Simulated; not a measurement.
# H4, a composed functional: a self-consistent calculation at fixed positions

Program: an electronic-structure code (development build), plane waves with its own PAW datasets. The cell is a known structure type with other elements put in, at an estimated volume, with no exact symmetry. It was generated, and needn't be a real material.

## Input

Lengths are in Å, energies in eV and positions fractional. Keys for the starting density, mixing and convergence are left out.

```yaml
crystal:
  lattice:
    - [1.045, 1.80735136, -0.00606784]
    - [-1.04015246, 1.80455318, -0.00617778]
    - [0.00035361, -0.02289553, 6.68362709]
  atoms:
    - { symbol: H, position: [0.029856, 0.016654, 0.003026] }
    - { symbol: H, position: [0.023358, 0.947973, 0.494313] }
    - { symbol: H, position: [0.336309, 0.33854, 0.753038] }
    - { symbol: H, position: [0.702201, 0.655253, 0.248103] }
kpoints:
  mp_grid: { grid: [10, 10, 3], shift: [0.0, 0.5, 0.5] }
magnetization:
  spin_polarized: false
scf:
  occupations: { method: fermi_dirac, width: 0.0222 }
  lower_state_search: "off"
hamiltonian:
  pseudopotentials: { kind: paw }
  xc: { exchange: r2scan, correlation: pbe }
basis:
  ecutwfc: 500
```

## Result

- Free energy: -56.6020 eV per cell, -14.1505 eV per atom (its zero depends on the PAW datasets)
- Energy extrapolated to zero smearing: -56.6013 eV per cell
- Valence electrons: 4
- k-points at the start of the run: 150
- Spin: not polarised

Electrons near each atom are the smooth valence density's integral over a sphere (radii in Å: H 0.66). The spheres may overlap, only waves up to 11 Å⁻¹ are summed, and the values aren't ionic charges.

| Atom | Electrons |
|---|---|
| H 1 | 0.41 |
| H 2 | 0.41 |
| H 3 | 0.41 |
| H 4 | 0.41 |

Long-wave Fourier components of the smooth valence density, as its integral over the cell times exp(-iG·r), in electrons:

| h k l | d, Å | Re | Im |
|---|---|---|---|
| 0 0 1 | 6.684 | 0.03 | -0.05 |
| 0 0 2 | 3.342 | 0.00 | 0.03 |
| 0 0 3 | 2.228 | -0.04 | -0.07 |
| 1 0 0 | 1.808 | 0.28 | -0.05 |
| 1 1 0 | 1.806 | 0.21 | 0.00 |
| 0 1 0 | 1.804 | 0.20 | 0.05 |
| 1 0 -1 | 1.747 | -0.40 | 0.05 |
| 1 1 -1 | 1.746 | 0.36 | -0.13 |
| 1 0 1 | 1.744 | 0.39 | -0.07 |
| 0 1 -1 | 1.743 | -0.35 | -0.09 |
| 1 1 1 | 1.740 | -0.37 | -0.08 |
| 0 1 1 | 1.740 | 0.37 | -0.10 |
| 0 0 4 | 1.671 | 0.76 | 0.01 |
| 1 1 -2 | 1.593 | 0.54 | -0.04 |

This state isn't known to be the ground state.
